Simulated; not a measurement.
# Au6Zr2, PBEsol: a self-consistent calculation at fixed positions

Program: an electronic-structure code (development build), plane waves with its own PAW datasets. The cell is a known structure type with other elements put in, at an estimated volume. It was generated, and needn't be a real material.

## Input

Lengths are in Å, energies in eV and positions fractional. Keys for the starting density, mixing and convergence are left out.

```yaml
crystal:
  lattice:
    - [5.109184, 0.0, 0.0]
    - [0.0, 3.403118, 0.0]
    - [-1.2082, 0.0, 8.673669]
  atoms:
    - { symbol: Au, position: [0.76355, 0.25, 0.55515] }
    - { symbol: Au, position: [0.23645, 0.75, 0.44485] }
    - { symbol: Au, position: [0.43267, 0.25, 0.16749] }
    - { symbol: Au, position: [0.56733, 0.75, 0.83251] }
    - { symbol: Au, position: [0.90477, 0.25, 0.16096] }
    - { symbol: Au, position: [0.09523, 0.75, 0.83904] }
    - { symbol: Zr, position: [0.28825, 0.25, 0.66571] }
    - { symbol: Zr, position: [0.71175, 0.75, 0.33429] }
kpoints:
  mp_grid: { grid: [4, 5, 2], shift: [0.5, 0.5, 0.5] }
magnetization:
  spin_polarized: false
scf:
  occupations: { method: fermi_dirac }
  lower_state_search: "off"
hamiltonian:
  pseudopotentials: { kind: paw }
  xc: pbesol
basis:
  ecutwfc: 420
```

## Result

- Free energy: -86297.7674 eV per cell, -10787.2209 eV per atom (its zero depends on the PAW datasets)
- Energy extrapolated to zero smearing: -86297.6915 eV per cell
- Valence electrons: 138
- k-points at the start of the run: 12
- Spin: not polarised

Electrons near each atom are the smooth valence density's integral over a sphere (radii in Å: Au 1.40, Zr 1.40). The spheres may overlap, only waves up to 11 Å⁻¹ are summed, and the values aren't ionic charges.

| Atom | Electrons |
|---|---|
| Au 1 | 18.11 |
| Au 2 | 18.11 |
| Au 3 | 18.13 |
| Au 4 | 18.13 |
| Au 5 | 18.11 |
| Au 6 | 18.11 |
| Zr 7 | 10.63 |
| Zr 8 | 10.63 |

Long-wave Fourier components of the smooth valence density, as its integral over the cell times exp(-iG·r), in electrons:

| h k l | d, Å | Re | Im |
|---|---|---|---|
| 0 0 1 | 8.674 | -7.92 | 0.00 |
| 1 0 0 | 5.060 | -4.35 | 0.00 |
| 1 0 -1 | 4.660 | -8.68 | 0.00 |
| 0 0 2 | 4.337 | -13.4 | 0.00 |
| 1 0 1 | 4.130 | 6.34 | 0.00 |
| 1 0 -2 | 3.543 | -2.98 | 0.00 |
| 0 1 1 | 3.168 | -22.9 | 0.00 |
| 0 1 -1 | 3.168 | 22.9 | 0.00 |
| 1 0 2 | 3.089 | 14.1 | 0.00 |
| 0 0 3 | 2.891 | -45.2 | 0.00 |
| 1 1 0 | 2.824 | 14.8 | 0.00 |
| 1 -1 0 | 2.824 | -14.8 | 0.00 |
| 1 1 -1 | 2.748 | -13.3 | 0.00 |
| 1 -1 -1 | 2.748 | 13.3 | 0.00 |

This state isn't known to be the ground state.
